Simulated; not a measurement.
# Mg8Tl4Li4, PBE: a self-consistent calculation at fixed positions

Program: an electronic-structure code (development build), plane waves with its own PAW datasets. The cell is strained, with displaced atoms. It was generated, and needn't be a real material.

## Input

Lengths are in Å, energies in eV and positions fractional. Keys for the starting density, mixing and convergence are left out.

```yaml
crystal:
  lattice:
    - [-3.34046, 3.613501, 6.949536]
    - [3.349442, -3.412475, 6.853513]
    - [3.304641, 3.472678, 0.052502]
  atoms:
    - { symbol: Mg, position: [0.136267, 0.116275, 0.514492] }
    - { symbol: Mg, position: [0.115538, 0.66173, 0.0234] }
    - { symbol: Mg, position: [0.621011, 0.16814, 0.978846] }
    - { symbol: Mg, position: [0.661436, 0.539523, 0.568435] }
    - { symbol: Mg, position: [0.397692, 0.369801, 0.415012] }
    - { symbol: Mg, position: [0.440728, 0.849008, 0.009062] }
    - { symbol: Mg, position: [0.877777, 0.378908, 0.965163] }
    - { symbol: Mg, position: [0.88552, 0.840106, 0.524019] }
    - { symbol: Tl, position: [0.982015, 0.995436, 0.10854] }
    - { symbol: Tl, position: [0.057377, 0.479353, 0.446157] }
    - { symbol: Tl, position: [0.510518, 0.001299, 0.421421] }
    - { symbol: Tl, position: [0.497181, 0.455554, 0.931863] }
    - { symbol: Li, position: [0.22091, 0.292357, 0.030887] }
    - { symbol: Li, position: [0.26199, 0.799193, 0.53077] }
    - { symbol: Li, position: [0.784414, 0.219529, 0.463212] }
    - { symbol: Li, position: [0.754583, 0.787194, 0.060246] }
kpoints:
  mp_grid: { grid: [3, 3, 4], shift: [0.5, 0.0, 0.5] }
magnetization:
  spin_polarized: false
scf:
  occupations: { method: fermi_dirac }
  lower_state_search: "off"
hamiltonian:
  pseudopotentials: { kind: paw }
  xc: pbe
basis:
  ecutwfc: 420
```

## Result

- Free energy: -61983.1162 eV per cell, -3873.9448 eV per atom (its zero depends on the PAW datasets)
- Energy extrapolated to zero smearing: -61983.0444 eV per cell
- Valence electrons: 144
- k-points at the start of the run: 18
- Spin: not polarised

Electrons near each atom are the smooth valence density's integral over a sphere (radii in Å: Mg 1.40, Tl 1.40, Li 1.40). The spheres may overlap, only waves up to 11 Å⁻¹ are summed, and the values aren't ionic charges.

| Atom | Electrons |
|---|---|
| Mg 1 | 8.94 |
| Mg 2 | 9.02 |
| Mg 3 | 9.24 |
| Mg 4 | 9.06 |
| Mg 5 | 9.11 |
| Mg 6 | 8.96 |
| Mg 7 | 8.92 |
| Mg 8 | 9.00 |
| Tl 9 | 11.53 |
| Tl 10 | 11.52 |
| Tl 11 | 11.49 |
| Tl 12 | 11.69 |
| Li 13 | 2.77 |
| Li 14 | 2.62 |
| Li 15 | 2.83 |
| Li 16 | 2.77 |

Long-wave Fourier components of the smooth valence density, as its integral over the cell times exp(-iG·r), in electrons:

| h k l | d, Å | Re | Im |
|---|---|---|---|
| 1 0 0 | 8.001 | -0.88 | 2.51 |
| 0 1 0 | 7.859 | -3.26 | -6.49 |
| 1 1 0 | 6.899 | 2.98 | 8.41 |
| 1 -1 0 | 4.844 | -0.04 | -5.69 |
| 0 0 1 | 4.787 | 0.20 | -9.13 |
| 1 0 1 | 4.207 | -11.9 | -0.74 |
| 2 1 0 | 4.186 | 1.20 | 5.47 |
| 0 1 -1 | 4.140 | -0.68 | 12.4 |
| 1 2 0 | 4.125 | -5.11 | -5.74 |
| 0 1 1 | 4.039 | -1.81 | -8.41 |
| 1 0 -1 | 4.016 | 2.58 | 9.81 |
| 2 0 0 | 4.000 | 31.2 | -6.22 |
| 1 1 1 | 3.972 | 31.2 | 9.20 |
| 0 2 0 | 3.930 | 20.4 | 14.8 |

This state isn't known to be the ground state.
